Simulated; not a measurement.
# Rh4Si2, r2SCAN: a self-consistent calculation at fixed positions

Program: an electronic-structure code (development build), plane waves with its own PAW datasets. The cell is a known structure type with other elements put in, at an estimated volume. It was generated, and needn't be a real material.

## Input

Lengths are in Å, energies in eV and positions fractional. Keys for the starting density, mixing and convergence are left out.

```yaml
crystal:
  lattice:
    - [4.959221, 0.0, 0.0]
    - [0.0, 5.419332, 0.0]
    - [0.0, 0.0, 3.286839]
  atoms:
    - { symbol: Rh, position: [0.25, 0.34489, 0.0] }
    - { symbol: Rh, position: [0.75, 0.65511, 0.0] }
    - { symbol: Rh, position: [0.75, 0.15511, 0.5] }
    - { symbol: Rh, position: [0.25, 0.84489, 0.5] }
    - { symbol: Si, position: [0.0, 0.0, 0.0] }
    - { symbol: Si, position: [0.5, 0.5, 0.5] }
kpoints:
  mp_grid: { grid: [4, 4, 6], shift: [0.5, 0.5, 0.5] }
magnetization:
  spin_polarized: false
scf:
  occupations: { method: fermi_dirac }
  lower_state_search: "off"
hamiltonian:
  pseudopotentials: { kind: paw }
  xc: r2scan
basis:
  ecutwfc: 500
```

## Result

- Free energy: -26940.6284 eV per cell, -4490.1047 eV per atom (its zero depends on the PAW datasets)
- Energy extrapolated to zero smearing: -26940.5759 eV per cell
- Valence electrons: 76
- k-points at the start of the run: 12
- Spin: not polarised

Electrons near each atom are the smooth valence density's integral over a sphere (radii in Å: Rh 1.40, Si 1.40). The spheres may overlap, only waves up to 11 Å⁻¹ are summed, and the values aren't ionic charges.

| Atom | Electrons |
|---|---|
| Rh 1 | 16.57 |
| Rh 2 | 16.57 |
| Rh 3 | 16.57 |
| Rh 4 | 16.57 |
| Si 5 | 4.95 |
| Si 6 | 4.95 |

Long-wave Fourier components of the smooth valence density, as its integral over the cell times exp(-iG·r), in electrons:

| h k l | d, Å | Re | Im |
|---|---|---|---|
| 1 1 0 | 3.659 | 3.43 | 0.00 |
| 1 -1 0 | 3.659 | 3.43 | 0.00 |
| 0 1 1 | 2.810 | -20.9 | 0.00 |
| 0 1 -1 | 2.810 | -20.9 | 0.00 |
| 1 0 1 | 2.740 | 1.54 | 0.00 |
| 1 0 -1 | 2.740 | 1.54 | 0.00 |
| 0 2 0 | 2.710 | -12.8 | 0.00 |
| 2 0 0 | 2.480 | -34.6 | 0.00 |
| 1 1 1 | 2.445 | -29.0 | 0.00 |
| 1 1 -1 | 2.445 | -29.0 | 0.00 |
| 1 -1 1 | 2.445 | 29.0 | 0.00 |
| 1 -1 -1 | 2.445 | 29.0 | 0.00 |
| 1 2 0 | 2.378 | 31.6 | 0.00 |
| 1 -2 0 | 2.378 | -31.6 | 0.00 |

This state isn't known to be the ground state.
